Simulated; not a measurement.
# Br4Se4, r2SCAN: a self-consistent calculation at fixed positions

Program: an electronic-structure code (development build), plane waves with its own PAW datasets. The cell is a known structure type with other elements put in, at an estimated volume. It was generated, and needn't be a real material.

## Input

Lengths are in Å, energies in eV and positions fractional. Keys for the starting density, mixing and convergence are left out.

```yaml
crystal:
  lattice:
    - [-13.765753, 0.0, 0.0]
    - [0.0, -3.463378, 2.676107]
    - [0.0, 3.463378, 2.676107]
  atoms:
    - { symbol: Br, position: [0.83814, 0.94333, 0.05667] }
    - { symbol: Br, position: [0.16186, 0.05667, 0.94333] }
    - { symbol: Br, position: [0.66186, 0.44333, 0.55667] }
    - { symbol: Br, position: [0.33814, 0.55667, 0.44333] }
    - { symbol: Se, position: [0.9532, 0.1903, 0.4087] }
    - { symbol: Se, position: [0.0468, 0.4087, 0.1903] }
    - { symbol: Se, position: [0.5468, 0.6903, 0.9087] }
    - { symbol: Se, position: [0.4532, 0.9087, 0.6903] }
kpoints:
  mp_grid: { grid: [2, 4, 4], shift: [0.5, 0.0, 0.0] }
magnetization:
  spin_polarized: false
scf:
  occupations: { method: gaussian, width: 0.073 }
  lower_state_search: "off"
hamiltonian:
  pseudopotentials: { kind: paw }
  xc: r2scan
basis:
  ecutwfc: 500
```

## Result

- Free energy: -33082.9054 eV per cell, -4135.3632 eV per atom (its zero depends on the PAW datasets)
- Energy extrapolated to zero smearing: -33082.9054 eV per cell
- Valence electrons: 92
- k-points at the start of the run: 7
- Spin: not polarised

Electrons near each atom are the smooth valence density's integral over a sphere (radii in Å: Br 1.40, Se 1.40). The spheres may overlap, only waves up to 11 Å⁻¹ are summed, and the values aren't ionic charges.

| Atom | Electrons |
|---|---|
| Br 1 | 6.12 |
| Br 2 | 6.12 |
| Br 3 | 6.12 |
| Br 4 | 6.12 |
| Se 5 | 15.49 |
| Se 6 | 15.49 |
| Se 7 | 15.49 |
| Se 8 | 15.49 |

Long-wave Fourier components of the smooth valence density, as its integral over the cell times exp(-iG·r), in electrons:

| h k l | d, Å | Re | Im |
|---|---|---|---|
| 2 0 0 | 6.883 | 38.0 | 0.00 |
| 1 0 1 | 4.048 | -3.08 | -35.4 |
| 1 0 -1 | 4.048 | -3.08 | 35.4 |
| 1 1 0 | 4.048 | -3.08 | -35.4 |
| 1 -1 0 | 4.048 | -3.08 | 35.4 |
| 2 0 1 | 3.607 | -0.50 | -15.8 |
| 2 0 -1 | 3.607 | 0.50 | -15.8 |
| 2 1 0 | 3.607 | 0.50 | 15.8 |
| 2 -1 0 | 3.607 | -0.50 | 15.8 |
| 0 1 -1 | 3.463 | 19.9 | 0.00 |
| 4 0 0 | 3.441 | 9.52 | 0.00 |
| 1 1 -1 | 3.359 | -20.5 | 0.00 |
| 1 -1 1 | 3.359 | 20.5 | 0.00 |
| 3 0 1 | 3.112 | -18.0 | -20.7 |

This state isn't known to be the ground state.
